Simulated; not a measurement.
# Si3Pt6Nd3, r2SCAN: a self-consistent calculation at fixed positions

Program: an electronic-structure code (development build), plane waves with its own PAW datasets. The cell is a known structure type with other elements put in, at an estimated volume. It was generated, and needn't be a real material.

## Input

Lengths are in Å, energies in eV and positions fractional. Keys for the starting density, mixing and convergence are left out.

```yaml
crystal:
  lattice:
    - [2.86138, 4.95605, 0.0]
    - [-2.86138, 4.95605, 0.0]
    - [0.0, 0.0, 8.313626]
  atoms:
    - { symbol: Si, position: [0.5, 0.5, 0.5] }
    - { symbol: Si, position: [0.5, 0.0, 0.83333] }
    - { symbol: Si, position: [0.0, 0.5, 0.16667] }
    - { symbol: Pt, position: [0.1502, 0.1502, 0.0] }
    - { symbol: Pt, position: [0.8498, 0.3004, 0.33333] }
    - { symbol: Pt, position: [0.6996, 0.1502, 0.66667] }
    - { symbol: Pt, position: [0.8498, 0.8498, 0.0] }
    - { symbol: Pt, position: [0.1502, 0.6996, 0.33333] }
    - { symbol: Pt, position: [0.3004, 0.8498, 0.66667] }
    - { symbol: Nd, position: [0.5, 0.5, 0.0] }
    - { symbol: Nd, position: [0.5, 0.0, 0.33333] }
    - { symbol: Nd, position: [0.0, 0.5, 0.66667] }
kpoints:
  mp_grid: { grid: [4, 4, 2], shift: [0.0, 0.0, 0.5] }
magnetization:
  spin_polarized: false
scf:
  occupations: { method: fermi_dirac, width: 0.0426 }
  lower_state_search: standard
hamiltonian:
  pseudopotentials: { kind: paw }
  xc: r2scan
basis:
  ecutwfc: 500
```

## Result

- Free energy: -99176.6447 eV per cell, -8264.7204 eV per atom (its zero depends on the PAW datasets)
- Energy extrapolated to zero smearing: -99176.4694 eV per cell
- Valence electrons: 162
- k-points at the start of the run: 4
- Spin: not polarised

Electrons near each atom are the smooth valence density's integral over a sphere (radii in Å: Si 1.40, Pt 1.40, Nd 1.40). The spheres may overlap, only waves up to 11 Å⁻¹ are summed, and the values aren't ionic charges.

| Atom | Electrons |
|---|---|
| Si 1 | 4.70 |
| Si 2 | 4.70 |
| Si 3 | 4.70 |
| Pt 4 | 17.26 |
| Pt 5 | 17.26 |
| Pt 6 | 17.26 |
| Pt 7 | 17.26 |
| Pt 8 | 17.26 |
| Pt 9 | 17.26 |
| Nd 10 | 11.46 |
| Nd 11 | 11.46 |
| Nd 12 | 11.46 |

Long-wave Fourier components of the smooth valence density, as its integral over the cell times exp(-iG·r), in electrons:

| h k l | d, Å | Re | Im |
|---|---|---|---|
| 0 1 0 | 4.956 | 12.9 | 0.00 |
| 1 1 0 | 4.956 | 12.9 | 0.00 |
| 1 0 0 | 4.956 | 12.9 | 0.00 |
| 0 1 1 | 4.257 | 5.48 | 9.48 |
| 0 1 -1 | 4.257 | 5.48 | -9.48 |
| 1 0 1 | 4.257 | 5.48 | -9.48 |
| 1 0 -1 | 4.257 | 5.48 | 9.48 |
| 1 1 1 | 4.257 | -11.0 | 0.00 |
| 1 1 -1 | 4.257 | -11.0 | 0.00 |
| 0 1 2 | 3.185 | 2.07 | -3.59 |
| 0 1 -2 | 3.185 | 2.07 | 3.59 |
| 1 0 2 | 3.185 | 2.07 | 3.59 |
| 1 0 -2 | 3.185 | 2.07 | -3.59 |
| 1 1 2 | 3.185 | -4.15 | 0.00 |

This state isn't known to be the ground state.
